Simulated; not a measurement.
# P2Au2Ca4Mn2Bi4, BLYP: a self-consistent calculation at fixed positions

Program: an electronic-structure code (development build), plane waves with its own PAW datasets. The cell is a stack of two films. It was generated, and needn't be a real material.

## Input

Lengths are in Å, energies in eV and positions fractional. Keys for the starting density, mixing and convergence are left out.

```yaml
crystal:
  lattice:
    - [13.591231, 0.031085, -0.032501]
    - [0.284209, 4.35255, -0.00318]
    - [-0.015456, -0.003774, 6.298326]
  atoms:
    - { symbol: P, position: [0.855882, 0.02088, 0.263253] }
    - { symbol: P, position: [0.11464, 0.422342, 0.177263] }
    - { symbol: Au, position: [0.614773, 0.151998, 0.111186] }
    - { symbol: Au, position: [0.874973, 0.548828, 0.008828] }
    - { symbol: Ca, position: [0.491421, 0.749829, 0.225923] }
    - { symbol: Ca, position: [0.258465, 0.875082, 0.08112] }
    - { symbol: Ca, position: [0.568799, 0.649146, 0.805332] }
    - { symbol: Ca, position: [0.117579, 0.124505, 0.490025] }
    - { symbol: Mn, position: [0.848524, 0.647781, 0.48061] }
    - { symbol: Mn, position: [0.841298, 0.191178, 0.779907] }
    - { symbol: Bi, position: [0.331995, 0.671003, 0.536146] }
    - { symbol: Bi, position: [0.331463, 0.164914, 0.779494] }
    - { symbol: Bi, position: [0.984139, 0.732111, 0.808391] }
    - { symbol: Bi, position: [0.67892, 0.161083, 0.520595] }
kpoints:
  mp_grid: { grid: [2, 4, 3], shift: [0.0, 0.0, 0.0] }
magnetization:
  spin_polarized: false
scf:
  occupations: { method: fermi_dirac }
  lower_state_search: "off"
hamiltonian:
  pseudopotentials: { kind: paw }
  xc: blyp
basis:
  ecutwfc: 420
```

## Result

- Free energy: -92667.1754 eV per cell, -6619.0840 eV per atom (its zero depends on the PAW datasets)
- Energy extrapolated to zero smearing: -92666.9134 eV per cell
- Valence electrons: 178
- k-points at the start of the run: 14
- Spin: not polarised

Electrons near each atom are the smooth valence density's integral over a sphere (radii in Å: P 1.39, Au 1.40, Ca 1.40, Mn 1.40, Bi 1.40). The spheres may overlap, only waves up to 11 Å⁻¹ are summed, and the values aren't ionic charges.

| Atom | Electrons |
|---|---|
| P 1 | 4.50 |
| P 2 | 4.42 |
| Au 3 | 17.94 |
| Au 4 | 18.49 |
| Ca 5 | 8.62 |
| Ca 6 | 8.68 |
| Ca 7 | 8.51 |
| Ca 8 | 8.61 |
| Mn 9 | 14.41 |
| Mn 10 | 14.64 |
| Bi 11 | 13.18 |
| Bi 12 | 13.23 |
| Bi 13 | 13.42 |
| Bi 14 | 12.96 |

Long-wave Fourier components of the smooth valence density, as its integral over the cell times exp(-iG·r), in electrons:

| h k l | d, Å | Re | Im |
|---|---|---|---|
| 1 0 0 | 13.560 | 4.50 | 27.0 |
| 2 0 0 | 6.780 | -11.0 | 26.9 |
| 0 0 1 | 6.298 | 5.30 | 16.0 |
| 1 0 -1 | 5.723 | 0.25 | -5.68 |
| 1 0 1 | 5.702 | 2.02 | 20.0 |
| 2 0 -1 | 4.625 | 41.2 | 2.53 |
| 2 0 1 | 4.604 | -9.46 | -2.34 |
| 3 0 0 | 4.520 | -0.78 | 36.1 |
| 0 1 0 | 4.352 | 2.56 | 3.42 |
| 1 1 0 | 4.228 | -2.45 | 0.51 |
| 1 -1 0 | 4.065 | -27.0 | -16.0 |
| 2 1 0 | 3.780 | -36.3 | -4.75 |
| 3 0 -1 | 3.680 | -4.46 | 15.0 |
| 3 0 1 | 3.664 | -6.91 | 45.2 |

This state isn't known to be the ground state.
